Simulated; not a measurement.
# Bi2Pd3O8Li2, LDA: a self-consistent calculation at fixed positions

Program: an electronic-structure code (development build), plane waves with its own PAW datasets. The cell is a crystal's, with a point defect. It was generated, and needn't be a real material.

## Input

Lengths are in Å, energies in eV and positions fractional. Keys for the starting density, mixing and convergence are left out.

```yaml
crystal:
  lattice:
    - [6.838245, 0.033988, 0.037504]
    - [0.033988, 6.875897, -0.022026]
    - [0.023638, -0.013882, 4.35326]
  atoms:
    - { symbol: Bi, position: [0.248442, 0.286011, 0.505462] }
    - { symbol: Bi, position: [0.757728, 0.764437, 0.551495] }
    - { symbol: Pd, position: [0.493501, 0.988837, 0.927792] }
    - { symbol: Pd, position: [0.464825, 0.496031, 0.991144] }
    - { symbol: Pd, position: [0.988711, 0.491521, 0.026386] }
    - { symbol: O, position: [0.269325, 0.969451, 0.226939] }
    - { symbol: O, position: [0.561191, 0.233492, 0.190138] }
    - { symbol: O, position: [0.251887, 0.518874, 0.255038] }
    - { symbol: O, position: [0.972122, 0.236712, 0.197764] }
    - { symbol: O, position: [0.771505, 0.013945, 0.747866] }
    - { symbol: O, position: [0.01738, 0.767954, 0.786633] }
    - { symbol: O, position: [0.751522, 0.483991, 0.760978] }
    - { symbol: O, position: [0.48252, 0.749921, 0.762228] }
    - { symbol: Li, position: [0.750824, 0.25288, 0.464532] }
    - { symbol: Li, position: [0.248915, 0.749348, 0.502846] }
kpoints:
  mp_grid: { grid: [3, 3, 4], shift: [0.5, 0.5, 0.0] }
magnetization:
  spin_polarized: false
scf:
  occupations: { method: fermi_dirac }
  lower_state_search: "off"
hamiltonian:
  pseudopotentials: { kind: paw }
  xc: lda
total_charge: 2
basis:
  ecutwfc: 420
```

## Result

- Free energy: -49556.9510 eV per cell, -3303.7967 eV per atom (its zero depends on the PAW datasets)
- Energy extrapolated to zero smearing: -49556.7558 eV per cell
- Valence electrons: 136
- k-points at the start of the run: 19
- Spin: not polarised

Electrons near each atom are the smooth valence density's integral over a sphere (radii in Å: Bi 1.40, Pd 1.40, O 0.95, Li 1.40). The spheres may overlap, only waves up to 11 Å⁻¹ are summed, and the values aren't ionic charges.

| Atom | Electrons |
|---|---|
| Bi 1 | 12.77 |
| Bi 2 | 13.19 |
| Pd 3 | 17.70 |
| Pd 4 | 17.54 |
| Pd 5 | 17.41 |
| O 6 | 5.37 |
| O 7 | 5.47 |
| O 8 | 5.79 |
| O 9 | 5.44 |
| O 10 | 5.57 |
| O 11 | 5.47 |
| O 12 | 5.56 |
| O 13 | 5.76 |
| Li 14 | 3.84 |
| Li 15 | 3.63 |

Long-wave Fourier components of the smooth valence density, as its integral over the cell times exp(-iG·r), in electrons:

| h k l | d, Å | Re | Im |
|---|---|---|---|
| 0 1 0 | 6.875 | -16.3 | 0.82 |
| 1 0 0 | 6.838 | -14.6 | -1.20 |
| 1 1 0 | 4.873 | -24.8 | 3.81 |
| 1 -1 0 | 4.824 | -3.96 | 6.78 |
| 0 0 1 | 4.353 | 22.2 | 8.49 |
| 1 0 1 | 3.690 | -29.0 | -8.96 |
| 0 1 -1 | 3.689 | 7.92 | -8.92 |
| 0 1 1 | 3.667 | -31.9 | 5.34 |
| 1 0 -1 | 3.654 | 5.78 | 6.07 |
| 0 2 0 | 3.438 | 16.5 | 9.30 |
| 2 0 0 | 3.419 | 13.0 | 9.80 |
| 1 -1 1 | 3.252 | -24.1 | 2.64 |
| 1 1 1 | 3.252 | 2.44 | -9.18 |
| 1 1 -1 | 3.241 | 2.74 | 3.38 |

This state isn't known to be the ground state.
